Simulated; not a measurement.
# Cu4S8Y4, PBE: a self-consistent calculation at fixed positions

Program: an electronic-structure code (development build), plane waves with its own PAW datasets. The cell is strained, with displaced atoms. It was generated, and needn't be a real material.

## Input

Lengths are in Å, energies in eV and positions fractional. Keys for the starting density, mixing and convergence are left out.

```yaml
crystal:
  lattice:
    - [13.488654, -0.013746, -0.021806]
    - [-0.004068, 4.003174, -0.008451]
    - [-0.010197, -0.013354, 6.329918]
  atoms:
    - { symbol: Cu, position: [0.4608, 0.233115, 0.391136] }
    - { symbol: Cu, position: [0.065867, 0.784406, 0.873056] }
    - { symbol: Cu, position: [0.948482, 0.246465, 0.108408] }
    - { symbol: Cu, position: [0.567768, 0.730216, 0.596491] }
    - { symbol: S, position: [0.46815, 0.255434, 0.745298] }
    - { symbol: S, position: [0.034973, 0.773839, 0.268459] }
    - { symbol: S, position: [0.973049, 0.271708, 0.757978] }
    - { symbol: S, position: [0.531817, 0.752537, 0.247285] }
    - { symbol: "Y", position: [0.133627, 0.247173, 0.485108] }
    - { symbol: "Y", position: [0.363154, 0.729071, 0.994489] }
    - { symbol: "Y", position: [0.644004, 0.266061, 0.990889] }
    - { symbol: "Y", position: [0.867656, 0.739185, 0.503332] }
    - { symbol: S, position: [0.298168, 0.232841, 0.229503] }
    - { symbol: S, position: [0.195834, 0.72358, 0.74521] }
    - { symbol: S, position: [0.793775, 0.252554, 0.251755] }
    - { symbol: S, position: [0.693133, 0.746134, 0.766376] }
kpoints:
  mp_grid: { grid: [2, 5, 3], shift: [0.0, 0.5, 0.0] }
magnetization:
  spin_polarized: false
scf:
  occupations: { method: fermi_dirac }
  lower_state_search: "off"
hamiltonian:
  pseudopotentials: { kind: paw }
  xc: pbe
basis:
  ecutwfc: 420
```

## Result

- Free energy: -49132.6052 eV per cell, -3070.7878 eV per atom (its zero depends on the PAW datasets)
- Energy extrapolated to zero smearing: -49132.6046 eV per cell
- Valence electrons: 168
- k-points at the start of the run: 16
- Spin: not polarised

Electrons near each atom are the smooth valence density's integral over a sphere (radii in Å: Cu 1.40, S 1.32, Y 1.40). The spheres may overlap, only waves up to 11 Å⁻¹ are summed, and the values aren't ionic charges.

| Atom | Electrons |
|---|---|
| Cu 1 | 18.65 |
| Cu 2 | 18.93 |
| Cu 3 | 18.62 |
| Cu 4 | 18.89 |
| S 5 | 5.44 |
| S 6 | 5.47 |
| S 7 | 5.48 |
| S 8 | 5.49 |
| Y 9 | 8.84 |
| Y 10 | 8.82 |
| Y 11 | 8.92 |
| Y 12 | 8.76 |
| S 13 | 5.45 |
| S 14 | 5.75 |
| S 15 | 5.47 |
| S 16 | 5.76 |

Long-wave Fourier components of the smooth valence density, as its integral over the cell times exp(-iG·r), in electrons:

| h k l | d, Å | Re | Im |
|---|---|---|---|
| 1 0 0 | 13.489 | 0.14 | 1.53 |
| 2 0 0 | 6.744 | 50.9 | -8.71 |
| 0 0 1 | 6.330 | -1.55 | 0.66 |
| 1 0 -1 | 5.737 | 26.3 | -4.65 |
| 1 0 1 | 5.723 | 28.4 | -0.88 |
| 2 0 -1 | 4.623 | -35.1 | 6.46 |
| 2 0 1 | 4.608 | 25.9 | 1.25 |
| 3 0 0 | 4.496 | -0.86 | 1.39 |
| 0 1 0 | 4.003 | 1.19 | -0.53 |
| 1 -1 0 | 3.840 | 2.97 | -2.83 |
| 1 1 0 | 3.836 | 5.44 | -2.99 |
| 3 0 -1 | 3.671 | 42.2 | -8.70 |
| 3 0 1 | 3.660 | 47.8 | -0.92 |
| 2 -1 0 | 3.446 | -25.1 | 3.98 |

This state isn't known to be the ground state.
